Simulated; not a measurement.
# S3Ba2, PBE: a self-consistent calculation at fixed positions

Program: an electronic-structure code (development build), plane waves with its own PAW datasets. The cell is a known structure type with other elements put in, at an estimated volume. It was generated, and needn't be a real material.

## Input

Lengths are in Å, energies in eV and positions fractional. Keys for the starting density, mixing and convergence are left out.

```yaml
crystal:
  lattice:
    - [-2.266676, 3.758036, 4.695546]
    - [4.533352, 0.0, 0.0]
    - [2.266676, 3.758036, -4.695546]
  atoms:
    - { symbol: S, position: [0.0, 0.0, 0.0] }
    - { symbol: S, position: [0.7032, 0.5, 0.7032] }
    - { symbol: S, position: [0.2968, 0.5, 0.2968] }
    - { symbol: Ba, position: [0.7245, 0.2245, 0.2755] }
    - { symbol: Ba, position: [0.2755, 0.7755, 0.7245] }
kpoints:
  mp_grid: { grid: [3, 5, 3], shift: [0.0, 0.0, 0.0] }
magnetization:
  spin_polarized: false
scf:
  occupations: { method: fermi_dirac }
  lower_state_search: "off"
hamiltonian:
  pseudopotentials: { kind: paw }
  xc: pbe
basis:
  ecutwfc: 420
```

## Result

- Free energy: -14611.4151 eV per cell, -2922.2830 eV per atom (its zero depends on the PAW datasets)
- Energy extrapolated to zero smearing: -14611.3661 eV per cell
- Valence electrons: 38
- k-points at the start of the run: 16
- Spin: not polarised

Electrons near each atom are the smooth valence density's integral over a sphere (radii in Å: S 1.32, Ba 1.40). The spheres may overlap, only waves up to 11 Å⁻¹ are summed, and the values aren't ionic charges.

| Atom | Electrons |
|---|---|
| S 1 | 5.03 |
| S 2 | 5.11 |
| S 3 | 5.11 |
| Ba 4 | 7.30 |
| Ba 5 | 7.30 |

Long-wave Fourier components of the smooth valence density, as its integral over the cell times exp(-iG·r), in electrons:

| h k l | d, Å | Re | Im |
|---|---|---|---|
| 0 0 1 | 5.868 | -0.18 | 0.00 |
| 1 0 0 | 5.868 | -0.18 | 0.00 |
| 1 0 -1 | 4.696 | 1.97 | 0.00 |
| 0 1 0 | 4.083 | -2.30 | 0.00 |
| 1 -1 -1 | 4.083 | -2.30 | 0.00 |
| 0 1 1 | 3.882 | -4.02 | 0.00 |
| 1 -1 0 | 3.882 | -4.02 | 0.00 |
| 1 0 1 | 3.758 | 7.24 | 0.00 |
| 0 1 -1 | 2.992 | 10.6 | 0.00 |
| 1 1 0 | 2.992 | 10.6 | 0.00 |
| 1 -1 -2 | 2.992 | 10.6 | 0.00 |
| 2 -1 -1 | 2.992 | 10.6 | 0.00 |
| 0 0 2 | 2.934 | -8.01 | 0.00 |
| 2 0 0 | 2.934 | -8.01 | 0.00 |

This state isn't known to be the ground state.
